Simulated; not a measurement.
# RuHo, PBE: a self-consistent calculation at fixed positions

Program: an electronic-structure code (development build), plane waves with its own PAW datasets. The cell is a known structure type with other elements put in, then strained and with its atoms displaced. It was generated, and needn't be a real material.

## Input

Lengths are in Å, energies in eV and positions fractional. Keys for the starting density, mixing and convergence are left out.

```yaml
crystal:
  lattice:
    - [3.325649, 0.021855, -0.005862]
    - [0.021855, 3.364252, -0.002786]
    - [-0.005862, -0.002786, 3.342095]
  atoms:
    - { symbol: Ru, position: [0.525514, 0.496342, 0.525825], spin: 2.0 }
    - { symbol: Ho, position: [0.030293, 0.05267, 0.051586], spin: -4.0 }
kpoints:
  mp_grid: { grid: [5, 5, 5], shift: [0.5, 0.5, 0.5] }
magnetization:
  spin_polarized: true
scf:
  occupations: { method: fermi_dirac }
hamiltonian:
  pseudopotentials: { kind: paw }
  xc: pbe
basis:
  ecutwfc: 420
```

## Result

- Free energy: -17198.2915 eV per cell, -8599.1457 eV per atom (its zero depends on the PAW datasets)
- Energy extrapolated to zero smearing: -17198.2572 eV per cell
- Valence electrons: 37
- k-points at the start of the run: 63
- Spin: collinear
- Total spin moment of the cell: about -4.0 μB

Electrons near each atom are the smooth valence density's integral over a sphere (radii in Å: Ru 1.40, Ho 1.40). The spheres may overlap, only waves up to 11 Å⁻¹ are summed, and the values aren't ionic charges. The spin moments are the program's own, from other spheres that don't overlap.

| Atom | Electrons | Spin moment, μB |
|---|---|---|
| Ru 1 | 15.18 | -0.17 |
| Ho 2 | 19.15 | -3.82 |

Long-wave Fourier components of the smooth valence density, as its integral over the cell times exp(-iG·r), in electrons:

| h k l | d, Å | Re | Im |
|---|---|---|---|
| 0 1 0 | 3.364 | 3.06 | -4.99 |
| 0 0 1 | 3.342 | 3.22 | -2.90 |
| 1 0 0 | 3.325 | 3.71 | -1.04 |
| 1 1 0 | 2.381 | 17.1 | -6.57 |
| 0 1 -1 | 2.373 | 18.5 | 1.30 |
| 0 1 1 | 2.369 | 16.2 | -7.78 |
| 1 0 -1 | 2.361 | 18.4 | 1.49 |
| 1 0 1 | 2.353 | 16.6 | -7.76 |
| 1 -1 0 | 2.350 | 18.1 | 0.19 |
| 1 1 -1 | 1.942 | 3.31 | -1.89 |
| 1 1 1 | 1.936 | 0.73 | -5.06 |
| 1 -1 -1 | 1.923 | 2.53 | 4.07 |
| 1 -1 1 | 1.921 | 3.63 | 0.20 |
| 0 2 0 | 1.682 | 9.79 | -4.27 |

This state isn't known to be the ground state. An open f shell has many self-consistent states, and a run often ends in a higher one.
